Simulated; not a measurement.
# Tb2Si2Te2, PBE: a self-consistent calculation at fixed positions

Program: an electronic-structure code (development build), plane waves with its own PAW datasets. The cell is a known structure type with other elements put in, then strained and with its atoms displaced. It was generated, and needn't be a real material.

## Input

Lengths are in Å, energies in eV and positions fractional. Keys for the starting density, mixing and convergence are left out.

```yaml
crystal:
  lattice:
    - [3.717939, -0.047915, -0.06588]
    - [-0.047915, 3.730015, -0.005654]
    - [-0.174663, -0.01499, 10.02628]
  atoms:
    - { symbol: Tb, position: [0.00826, 0.500768, 0.208729] }
    - { symbol: Tb, position: [0.507089, 0.994228, 0.780913] }
    - { symbol: Si, position: [0.005111, 0.973047, 0.991117] }
    - { symbol: Si, position: [0.502144, 0.508898, 0.001878] }
    - { symbol: Te, position: [0.017692, 0.511688, 0.64512] }
    - { symbol: Te, position: [0.505778, 0.028993, 0.349279] }
kpoints:
  mp_grid: { grid: [5, 5, 2], shift: [0.5, 0.5, 0.5] }
magnetization:
  spin_polarized: false
scf:
  occupations: { method: fermi_dirac }
  lower_state_search: "off"
hamiltonian:
  pseudopotentials: { kind: paw }
  xc: pbe
basis:
  ecutwfc: 420
```

## Result

- Free energy: -35112.3396 eV per cell, -5852.0566 eV per atom (its zero depends on the PAW datasets)
- Energy extrapolated to zero smearing: -35111.6049 eV per cell
- Valence electrons: 78
- k-points at the start of the run: 25
- Spin: not polarised

Electrons near each atom are the smooth valence density's integral over a sphere (radii in Å: Tb 1.40, Si 1.40, Te 1.40). The spheres may overlap, only waves up to 11 Å⁻¹ are summed, and the values aren't ionic charges.

| Atom | Electrons |
|---|---|
| Tb 1 | 17.09 |
| Tb 2 | 17.09 |
| Si 3 | 3.42 |
| Si 4 | 3.42 |
| Te 5 | 14.22 |
| Te 6 | 14.21 |

Long-wave Fourier components of the smooth valence density, as its integral over the cell times exp(-iG·r), in electrons:

| h k l | d, Å | Re | Im |
|---|---|---|---|
| 0 0 1 | 10.022 | -2.85 | 0.10 |
| 0 0 2 | 5.011 | -30.0 | -1.85 |
| 0 1 0 | 3.729 | -0.19 | -0.21 |
| 1 0 0 | 3.715 | -0.07 | -0.98 |
| 1 0 -1 | 3.524 | 0.51 | 8.46 |
| 0 1 -1 | 3.499 | 2.16 | -7.26 |
| 0 1 1 | 3.491 | -3.08 | 9.53 |
| 1 0 1 | 3.444 | 0.59 | -7.55 |
| 0 0 3 | 3.341 | 6.11 | -0.37 |
| 1 0 -2 | 3.036 | 3.18 | 28.5 |
| 0 1 -2 | 2.997 | -3.41 | -28.0 |
| 0 1 2 | 2.986 | 0.87 | 28.3 |
| 1 0 2 | 2.935 | -0.51 | -27.3 |
| 1 -1 0 | 2.667 | -36.2 | 0.32 |

This state isn't known to be the ground state.
